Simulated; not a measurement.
# Sn4Br6, r2SCAN: a self-consistent calculation at fixed positions

Program: an electronic-structure code (development build), plane waves with its own PAW datasets. The cell is a known structure type with other elements put in, at an estimated volume. It was generated, and needn't be a real material.

## Input

Lengths are in Å, energies in eV and positions fractional. Keys for the starting density, mixing and convergence are left out.

```yaml
crystal:
  lattice:
    - [3.445947, 5.968554, 0.0]
    - [-3.445947, 5.968554, 0.0]
    - [0.0, -3.979036, 6.075054]
  atoms:
    - { symbol: Sn, position: [0.35731, 0.35731, 0.07193] }
    - { symbol: Sn, position: [0.14269, 0.14269, 0.42807] }
    - { symbol: Sn, position: [0.64269, 0.64269, 0.92807] }
    - { symbol: Sn, position: [0.85731, 0.85731, 0.57193] }
    - { symbol: Br, position: [0.548, 0.952, 0.75] }
    - { symbol: Br, position: [0.25, 0.548, 0.75] }
    - { symbol: Br, position: [0.952, 0.25, 0.75] }
    - { symbol: Br, position: [0.452, 0.048, 0.25] }
    - { symbol: Br, position: [0.75, 0.452, 0.25] }
    - { symbol: Br, position: [0.048, 0.75, 0.25] }
kpoints:
  mp_grid: { grid: [3, 3, 3], shift: [0.0, 0.0, 0.5] }
magnetization:
  spin_polarized: false
scf:
  occupations: { method: fermi_dirac }
  lower_state_search: "off"
hamiltonian:
  pseudopotentials: { kind: paw }
  xc: r2scan
basis:
  ecutwfc: 500
```

## Result

- Free energy: -40909.9577 eV per cell, -4090.9958 eV per atom (its zero depends on the PAW datasets)
- Energy extrapolated to zero smearing: -40909.8636 eV per cell
- Valence electrons: 98
- k-points at the start of the run: 6
- Spin: not polarised

Electrons near each atom are the smooth valence density's integral over a sphere (radii in Å: Sn 1.40, Br 1.40). The spheres may overlap, only waves up to 11 Å⁻¹ are summed, and the values aren't ionic charges.

| Atom | Electrons |
|---|---|
| Sn 1 | 12.29 |
| Sn 2 | 12.29 |
| Sn 3 | 12.29 |
| Sn 4 | 12.29 |
| Br 5 | 6.27 |
| Br 6 | 6.27 |
| Br 7 | 6.27 |
| Br 8 | 6.27 |
| Br 9 | 6.27 |
| Br 10 | 6.27 |

Long-wave Fourier components of the smooth valence density, as its integral over the cell times exp(-iG·r), in electrons:

| h k l | d, Å | Re | Im |
|---|---|---|---|
| 1 0 -1 | 4.993 | -13.9 | 0.00 |
| 0 1 -1 | 4.993 | -13.9 | 0.00 |
| 1 1 0 | 4.993 | -13.9 | 0.00 |
| 1 0 1 | 3.622 | -30.7 | 0.00 |
| 0 1 1 | 3.622 | -30.7 | 0.00 |
| 1 1 -2 | 3.622 | -30.7 | 0.00 |
| 1 -1 0 | 3.446 | 26.1 | 0.00 |
| 2 1 -1 | 3.446 | 26.1 | 0.00 |
| 1 2 -1 | 3.446 | 26.1 | 0.00 |
| 0 0 2 | 3.038 | 2.84 | 0.00 |
| 1 -1 1 | 2.997 | -14.2 | 0.00 |
| 1 -1 -1 | 2.997 | 14.2 | 0.00 |
| 2 1 0 | 2.997 | 14.2 | 0.00 |
| 2 1 -2 | 2.997 | -14.2 | 0.00 |

This state isn't known to be the ground state.
